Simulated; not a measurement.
# SrEu2NiO5, PBE: a self-consistent calculation at fixed positions

Program: an electronic-structure code (development build), plane waves with its own PAW datasets. The cell is a known structure type with other elements put in, then strained and with its atoms displaced. It was generated, and needn't be a real material.

## Input

Lengths are in Å, energies in eV and positions fractional. Keys for the starting density, mixing and convergence are left out.

```yaml
crystal:
  lattice:
    - [0.015823, 5.909554, -0.127485]
    - [3.77037, 0.010275, 0.007442]
    - [1.881828, 3.085261, -5.576169]
  atoms:
    - { symbol: Sr, position: [0.968916, 0.954937, 0.050675] }
    - { symbol: Eu, position: [0.698279, 0.223671, 0.605645] }
    - { symbol: Eu, position: [0.292067, 0.794538, 0.395665] }
    - { symbol: Ni, position: [0.490914, 0.504892, 0.053641] }
    - { symbol: O, position: [0.126665, 0.369335, 0.298504] }
    - { symbol: O, position: [0.557536, 0.342946, 0.326832] }
    - { symbol: O, position: [0.88931, 0.639865, 0.704851] }
    - { symbol: O, position: [0.405333, 0.696501, 0.707975] }
    - { symbol: O, position: [0.52764, 0.995308, 0.975091] }
kpoints:
  mp_grid: { grid: [4, 5, 3], shift: [0.5, 0.5, 0.5] }
magnetization:
  spin_polarized: false
scf:
  occupations: { method: fermi_dirac }
  lower_state_search: "off"
hamiltonian:
  pseudopotentials: { kind: paw }
  xc: pbe
basis:
  ecutwfc: 420
```

## Result

- Free energy: -29749.1934 eV per cell, -3305.4659 eV per atom (its zero depends on the PAW datasets)
- Energy extrapolated to zero smearing: -29748.4921 eV per cell
- Valence electrons: 92
- k-points at the start of the run: 30
- Spin: not polarised

Electrons near each atom are the smooth valence density's integral over a sphere (radii in Å: Sr 1.40, Eu 1.40, Ni 1.38, O 0.95). The spheres may overlap, only waves up to 11 Å⁻¹ are summed, and the values aren't ionic charges.

| Atom | Electrons |
|---|---|
| Sr 1 | 7.96 |
| Eu 2 | 15.07 |
| Eu 3 | 15.10 |
| Ni 4 | 18.51 |
| O 5 | 5.70 |
| O 6 | 5.68 |
| O 7 | 5.62 |
| O 8 | 5.58 |
| O 9 | 5.81 |

Long-wave Fourier components of the smooth valence density, as its integral over the cell times exp(-iG·r), in electrons:

| h k l | d, Å | Re | Im |
|---|---|---|---|
| 0 0 1 | 5.512 | -1.28 | -6.21 |
| 1 0 1 | 5.304 | -24.8 | 4.07 |
| 1 0 0 | 5.112 | -24.0 | -0.40 |
| 0 1 0 | 3.572 | -10.4 | 2.67 |
| 0 1 1 | 3.563 | -5.65 | 7.11 |
| 1 1 1 | 3.186 | -2.57 | -3.29 |
| 1 0 2 | 3.184 | 6.86 | 5.56 |
| 1 -1 0 | 3.170 | -6.00 | -0.08 |
| 1 0 -1 | 3.060 | 6.22 | -1.32 |
| 2 0 1 | 2.953 | 23.5 | -2.54 |
| 1 1 2 | 2.783 | 22.1 | -8.51 |
| 1 -1 1 | 2.781 | 27.4 | -4.71 |
| 0 0 2 | 2.756 | 8.74 | -7.83 |
| 1 1 0 | 2.734 | 26.2 | 3.02 |

This state isn't known to be the ground state.
